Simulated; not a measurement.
# AgCMn3, a composed functional: a self-consistent calculation at fixed positions

Program: an electronic-structure code (development build), plane waves with its own PAW datasets. The cell is a known structure type with other elements put in, then strained and with its atoms displaced. It was generated, and needn't be a real material.

## Input

Lengths are in Å, energies in eV and positions fractional. Keys for the starting density, mixing and convergence are left out.

```yaml
crystal:
  lattice:
    - [3.884221, -0.002434, -0.000863]
    - [-0.002434, 3.890024, -0.001728]
    - [-0.000863, -0.001728, 3.896852]
  atoms:
    - { symbol: Ag, position: [0.990762, 0.986118, 0.996076] }
    - { symbol: C, position: [0.507412, 0.501323, 0.48894] }
    - { symbol: Mn, position: [0.989232, 0.513861, 0.521008] }
    - { symbol: Mn, position: [0.500084, 0.997453, 0.507464] }
    - { symbol: Mn, position: [0.491826, 0.505949, 0.99226] }
kpoints:
  mp_grid: { grid: [5, 5, 5], shift: [0.0, 0.5, 0.5] }
magnetization:
  spin_polarized: false
scf:
  occupations: { method: methfessel_paxton, width: 0.0845 }
  lower_state_search: "off"
hamiltonian:
  pseudopotentials: { kind: paw }
  xc: { exchange: r2scan, correlation: pbe }
basis:
  ecutwfc: 500
```

## Result

- Free energy: -19562.2860 eV per cell, -3912.4572 eV per atom (its zero depends on the PAW datasets)
- Energy extrapolated to zero smearing: -19562.2870 eV per cell
- Valence electrons: 68
- k-points at the start of the run: 63
- Spin: not polarised

Electrons near each atom are the smooth valence density's integral over a sphere (radii in Å: Ag 1.40, C 1.06, Mn 1.40). The spheres may overlap, only waves up to 11 Å⁻¹ are summed, and the values aren't ionic charges.

| Atom | Electrons |
|---|---|
| Ag 1 | 18.34 |
| C 2 | 4.29 |
| Mn 3 | 15.04 |
| Mn 4 | 15.01 |
| Mn 5 | 15.01 |

Long-wave Fourier components of the smooth valence density, as its integral over the cell times exp(-iG·r), in electrons:

| h k l | d, Å | Re | Im |
|---|---|---|---|
| 0 0 1 | 3.897 | 0.04 | 2.89 |
| 0 1 0 | 3.890 | -0.07 | 2.99 |
| 1 0 0 | 3.884 | -0.10 | 1.20 |
| 0 1 -1 | 2.754 | 4.15 | 1.24 |
| 0 1 1 | 2.752 | 3.82 | -0.51 |
| 1 0 -1 | 2.752 | 4.29 | -1.39 |
| 1 0 1 | 2.750 | 4.15 | 0.19 |
| 1 -1 0 | 2.750 | 4.20 | -0.92 |
| 1 1 0 | 2.747 | 4.00 | 1.75 |
| 1 -1 1 | 2.247 | 32.9 | 0.71 |
| 1 -1 -1 | 2.247 | 32.6 | 2.61 |
| 1 1 -1 | 2.246 | 32.9 | 2.54 |
| 1 1 1 | 2.244 | 32.7 | 0.62 |
| 0 0 2 | 1.948 | 30.6 | -1.30 |

This state isn't known to be the ground state.
